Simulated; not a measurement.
# Lu2Ge2F8, PBEsol: a self-consistent calculation at fixed positions

Program: an electronic-structure code (development build), plane waves with its own PAW datasets. The cell is a known structure type with other elements put in, at an estimated volume. It was generated, and needn't be a real material.

## Input

Lengths are in Å, energies in eV and positions fractional. Keys for the starting density, mixing and convergence are left out.

```yaml
crystal:
  lattice:
    - [-3.78019, 3.78019, 3.335304]
    - [3.78019, -3.78019, 3.335304]
    - [3.78019, 3.78019, -3.335304]
  atoms:
    - { symbol: Lu, position: [0.0, 0.0, 0.0] }
    - { symbol: Lu, position: [0.75, 0.25, 0.5] }
    - { symbol: Ge, position: [0.5, 0.5, 0.0] }
    - { symbol: Ge, position: [0.25, 0.75, 0.5] }
    - { symbol: F, position: [0.514, 0.332, 0.182] }
    - { symbol: F, position: [0.082, 0.4, 0.318] }
    - { symbol: F, position: [0.15, 0.332, 0.818] }
    - { symbol: F, position: [0.082, 0.764, 0.682] }
    - { symbol: F, position: [0.236, 0.918, 0.318] }
    - { symbol: F, position: [0.668, 0.486, 0.818] }
    - { symbol: F, position: [0.6, 0.918, 0.682] }
    - { symbol: F, position: [0.668, 0.85, 0.182] }
kpoints:
  mp_grid: { grid: [4, 4, 4], shift: [0.0, 0.0, 0.0] }
magnetization:
  spin_polarized: false
scf:
  occupations: { method: fermi_dirac }
  lower_state_search: "off"
hamiltonian:
  pseudopotentials: { kind: paw }
  xc: pbesol
basis:
  ecutwfc: 420
```

## Result

- Free energy: -44132.6401 eV per cell, -3677.7200 eV per atom (its zero depends on the PAW datasets)
- Energy extrapolated to zero smearing: -44132.5080 eV per cell
- Valence electrons: 134
- k-points at the start of the run: 13
- Spin: not polarised

Electrons near each atom are the smooth valence density's integral over a sphere (radii in Å: Lu 1.40, Ge 1.40, F 0.96). The spheres may overlap, only waves up to 11 Å⁻¹ are summed, and the values aren't ionic charges.

| Atom | Electrons |
|---|---|
| Lu 1 | 22.64 |
| Lu 2 | 22.64 |
| Ge 3 | 14.76 |
| Ge 4 | 14.76 |
| F 5 | 6.75 |
| F 6 | 6.75 |
| F 7 | 6.75 |
| F 8 | 6.75 |
| F 9 | 6.75 |
| F 10 | 6.75 |
| F 11 | 6.75 |
| F 12 | 6.75 |

Long-wave Fourier components of the smooth valence density, as its integral over the cell times exp(-iG·r), in electrons:

| h k l | d, Å | Re | Im |
|---|---|---|---|
| 0 1 0 | 5.002 | 6.91 | -6.91 |
| 0 1 -1 | 5.002 | 6.91 | 6.91 |
| 1 0 0 | 5.002 | 6.91 | 6.91 |
| 1 0 -1 | 5.002 | 6.91 | -6.91 |
| 1 -1 -1 | 3.780 | 67.7 | 0.00 |
| 1 -1 1 | 3.780 | 67.7 | 0.00 |
| 1 0 -2 | 3.016 | -1.25 | -1.25 |
| 1 -2 0 | 3.016 | -1.25 | 1.25 |
| 2 -1 -1 | 3.016 | -1.25 | -1.25 |
| 0 1 1 | 3.016 | -1.25 | -1.25 |
| 0 1 -2 | 3.016 | -1.25 | 1.25 |
| 1 0 1 | 3.016 | -1.25 | 1.25 |
| 1 -2 1 | 3.016 | -1.25 | -1.25 |
| 2 -1 0 | 3.016 | -1.25 | 1.25 |

This state isn't known to be the ground state.
